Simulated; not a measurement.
# Nb4O5FHo, PBE: a self-consistent calculation at fixed positions

Program: an electronic-structure code (development build), plane waves with its own PAW datasets. The cell is a slab in vacuum. It was generated, and needn't be a real material.

## Input

Lengths are in Å, energies in eV and positions fractional. Keys for the starting density, mixing and convergence are left out.

```yaml
crystal:
  lattice:
    - [4.115643, 0.0, 0.0]
    - [-0.054844, -8.300604, 0.0]
    - [0.0, 0.0, 19.22874521]
  atoms:
    - { symbol: Nb, position: [0.020158, 0.999917, 0.55795348], spin: 1.0 }
    - { symbol: Nb, position: [0.51848, 0.984905, 0.44204653], spin: 1.0 }
    - { symbol: O, position: [0.029463, 0.965818, 0.44961023] }
    - { symbol: Nb, position: [0.483218, 0.243576, 0.54955182], spin: 1.0 }
    - { symbol: Nb, position: [0.504456, 0.769552, 0.55561353], spin: 1.0 }
    - { symbol: F, position: [0.500726, 0.48613, 0.55761434] }
    - { symbol: O, position: [0.512155, 0.240011, 0.44913117] }
    - { symbol: O, position: [0.025763, 0.242515, 0.55773134] }
    - { symbol: O, position: [0.473827, 0.763506, 0.44482916] }
    - { symbol: O, position: [0.978655, 0.75915, 0.53920311] }
    - { symbol: Ho, position: [0.002058, 0.492756, 0.44349713], spin: 4.0 }
kpoints:
  mp_grid: { grid: [5, 2, 1], shift: [0.0, 0.5, 0.0] }
magnetization:
  spin_polarized: true
scf:
  occupations: { method: fermi_dirac, width: 0.1435 }
hamiltonian:
  pseudopotentials: { kind: paw }
  xc: pbe
efield:
  axis: 3
  dipole_correction: true
  amplitude: 0.2
basis:
  ecutwfc: 420
```

## Result

- Free energy: -33176.6071 eV per cell, -3016.0552 eV per atom (its zero depends on the PAW datasets)
- Energy extrapolated to zero smearing: -33176.3309 eV per cell
- Valence electrons: 110
- k-points at the start of the run: 5
- Spin: collinear
- Total spin moment of the cell: about 3.4 μB

Electrons near each atom are the smooth valence density's integral over a sphere (radii in Å: Nb 1.40, O 0.95, F 0.96, Ho 1.40). The spheres may overlap, only waves up to 11 Å⁻¹ are summed, and the values aren't ionic charges. The spin moments are the program's own, from other spheres that don't overlap.

| Atom | Electrons | Spin moment, μB |
|---|---|---|
| Nb 1 | 11.72 | 0.00 |
| Nb 2 | 11.87 | 0.00 |
| O 3 | 5.74 | 0.00 |
| Nb 4 | 11.91 | 0.00 |
| Nb 5 | 11.52 | 0.00 |
| F 6 | 6.73 | 0.00 |
| O 7 | 5.68 | 0.00 |
| O 8 | 5.81 | 0.00 |
| O 9 | 5.73 | 0.00 |
| O 10 | 5.76 | 0.00 |
| Ho 11 | 18.72 | 3.20 |

Long-wave Fourier components of the smooth valence density, as its integral over the cell times exp(-iG·r), in electrons:

| h k l | d, Å | Re | Im |
|---|---|---|---|
| 0 0 1 | 19.229 | -102 | 1.31 |
| 0 0 2 | 9.614 | 80.6 | -2.31 |
| 0 1 0 | 8.301 | 6.57 | 0.85 |
| 0 1 1 | 7.621 | -4.92 | 2.39 |
| 0 1 -1 | 7.621 | -7.07 | -3.99 |
| 0 0 3 | 6.410 | -50.7 | 2.76 |
| 0 1 2 | 6.283 | 2.57 | -4.81 |
| 0 1 -2 | 6.283 | 6.45 | 6.21 |
| 0 1 3 | 5.073 | -0.29 | 5.94 |
| 0 1 -3 | 5.073 | -5.11 | -7.20 |
| 0 0 4 | 4.807 | 18.5 | -2.64 |
| 0 1 4 | 4.160 | -1.16 | -5.82 |
| 0 1 -4 | 4.160 | 3.55 | 7.10 |
| 0 2 0 | 4.150 | 6.68 | 8.22 |

This state isn't known to be the ground state. An open f shell has many self-consistent states, and a run often ends in a higher one.
